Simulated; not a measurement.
# Br8PdGa2, PBE: a self-consistent calculation at fixed positions

Program: an electronic-structure code (development build), plane waves with its own PAW datasets. The cell is strained, with displaced atoms. It was generated, and needn't be a real material.

## Input

Lengths are in Å, energies in eV and positions fractional. Keys for the starting density, mixing and convergence are left out.

```yaml
crystal:
  lattice:
    - [6.468884, 4.216455, 0.167684]
    - [6.281419, -3.922351, 0.015767]
    - [0.461735, -0.122255, -7.307903]
  atoms:
    - { symbol: Br, position: [0.32557, 0.907836, 0.851788] }
    - { symbol: Br, position: [0.097549, 0.664653, 0.152827] }
    - { symbol: Br, position: [0.674046, 0.101557, 0.14636] }
    - { symbol: Br, position: [0.904551, 0.333003, 0.848544] }
    - { symbol: Br, position: [0.390098, 0.383237, 0.707768] }
    - { symbol: Br, position: [0.606774, 0.610947, 0.290168] }
    - { symbol: Pd, position: [0.001021, 3.8e-05, 0.999724] }
    - { symbol: Br, position: [0.166671, 0.166743, 0.362703] }
    - { symbol: Br, position: [0.832429, 0.835928, 0.639362] }
    - { symbol: Ga, position: [0.213141, 0.209397, 0.670293] }
    - { symbol: Ga, position: [0.7865, 0.792291, 0.328803] }
kpoints:
  mp_grid: { grid: [3, 3, 3], shift: [0.5, 0.5, 0.5] }
magnetization:
  spin_polarized: false
scf:
  occupations: { method: fermi_dirac }
  lower_state_search: "off"
hamiltonian:
  pseudopotentials: { kind: paw }
  xc: pbe
basis:
  ecutwfc: 420
```

## Result

- Free energy: -36811.9028 eV per cell, -3346.5366 eV per atom (its zero depends on the PAW datasets)
- Energy extrapolated to zero smearing: -36811.9007 eV per cell
- Valence electrons: 100
- k-points at the start of the run: 14
- Spin: not polarised

Electrons near each atom are the smooth valence density's integral over a sphere (radii in Å: Br 1.40, Pd 1.40, Ga 1.40). The spheres may overlap, only waves up to 11 Å⁻¹ are summed, and the values aren't ionic charges.

| Atom | Electrons |
|---|---|
| Br 1 | 6.08 |
| Br 2 | 6.07 |
| Br 3 | 6.06 |
| Br 4 | 6.08 |
| Br 5 | 6.09 |
| Br 6 | 6.05 |
| Pd 7 | 17.20 |
| Br 8 | 6.06 |
| Br 9 | 6.05 |
| Ga 10 | 12.19 |
| Ga 11 | 12.07 |

Long-wave Fourier components of the smooth valence density, as its integral over the cell times exp(-iG·r), in electrons:

| h k l | d, Å | Re | Im |
|---|---|---|---|
| 0 0 1 | 7.310 | 8.27 | 0.04 |
| 1 0 0 | 7.005 | 22.8 | -0.25 |
| 0 1 0 | 6.705 | 23.1 | -0.58 |
| 1 1 0 | 6.363 | -5.67 | 0.01 |
| 0 1 1 | 5.086 | 34.2 | 0.35 |
| 1 0 -1 | 5.067 | -7.21 | -0.04 |
| 1 0 1 | 5.048 | 34.3 | 0.20 |
| 1 1 1 | 4.923 | 36.6 | -0.63 |
| 0 1 -1 | 4.809 | -7.75 | -0.36 |
| 1 1 -1 | 4.685 | 19.1 | 0.28 |
| 1 -1 0 | 4.064 | 36.4 | -0.05 |
| 2 1 0 | 3.837 | -6.15 | 0.23 |
| 1 2 0 | 3.689 | -5.56 | 0.00 |
| 0 0 2 | 3.655 | -9.98 | -0.09 |

This state isn't known to be the ground state.
